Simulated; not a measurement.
# F6AgBr, Hartree-Fock: a self-consistent calculation at fixed positions

Program: an electronic-structure code (development build), plane waves with its own PAW datasets. The cell is a known structure type with other elements put in, then strained and with its atoms displaced. It was generated, and needn't be a real material.

## Input

Lengths are in Å, energies in eV and positions fractional. Keys for the starting density, mixing and convergence are left out.

```yaml
crystal:
  lattice:
    - [5.413677, 0.02294, -0.003939]
    - [-2.610654, 4.71271, -0.014748]
    - [0.055757, -2.834649, 5.075473]
  atoms:
    - { symbol: F, position: [0.275518, 0.890431, 0.733912] }
    - { symbol: F, position: [0.74791, 0.1707, 0.273351] }
    - { symbol: F, position: [0.580353, 0.436339, 0.704553] }
    - { symbol: F, position: [0.382911, 0.542473, 0.270843] }
    - { symbol: F, position: [0.914781, 0.143035, 0.749186] }
    - { symbol: F, position: [0.142507, 0.839178, 0.264671] }
    - { symbol: Ag, position: [0.932202, 0.958974, 0.00518] }
    - { symbol: Br, position: [0.489347, 0.058108, 0.568765] }
kpoints:
  mp_grid: { grid: [3, 3, 2], shift: [0, 0, 0] }
magnetization:
  spin_polarized: false
scf:
  occupations: { method: fermi_dirac }
hamiltonian:
  pseudopotentials: { kind: paw }
  xc: hf
basis:
  ecutwfc: 420
```

## Result

The hybrid ran on the mesh above. Its free energy and density were then corrected to a 4×5×4 mesh, by adding the change that a PBE run showed between the two meshes.

- Free energy: -15056.7365 eV per cell, -1882.0921 eV per atom (its zero depends on the PAW datasets)
- Valence electrons: 68
- k-points at the start of the run: 10
- Spin: not polarised

Electrons near each atom are the smooth valence density's integral over a sphere (radii in Å: F 0.96, Ag 1.40, Br 1.40). The spheres may overlap, only waves up to 11 Å⁻¹ are summed, and the values aren't ionic charges.

| Atom | Electrons |
|---|---|
| F 1 | 6.81 |
| F 2 | 6.79 |
| F 3 | 6.86 |
| F 4 | 6.75 |
| F 5 | 6.77 |
| F 6 | 6.59 |
| Ag 7 | 18.03 |
| Br 8 | 7.02 |

Long-wave Fourier components of the smooth valence density, as its integral over the cell times exp(-iG·r), in electrons:

| h k l | d, Å | Re | Im |
|---|---|---|---|
| 0 0 1 | 5.066 | 7.35 | 0.53 |
| 1 0 0 | 4.590 | 8.57 | 3.64 |
| 1 -1 0 | 4.456 | 7.65 | 1.19 |
| 0 1 -1 | 4.431 | 7.47 | 1.42 |
| 0 1 0 | 4.116 | 20.9 | 0.50 |
| 1 -1 1 | 3.946 | 22.6 | 7.11 |
| 1 0 -1 | 3.938 | 20.7 | 7.43 |
| 1 0 1 | 3.037 | 13.1 | 4.25 |
| 1 -1 -1 | 2.956 | 9.61 | 1.47 |
| 0 1 -2 | 2.877 | 10.4 | 4.78 |
| 1 1 -1 | 2.746 | -4.99 | 9.85 |
| 2 -1 0 | 2.705 | -0.44 | 9.99 |
| 1 -2 1 | 2.691 | -1.67 | -0.37 |
| 0 1 1 | 2.626 | 14.8 | 6.64 |

This state isn't known to be the ground state.
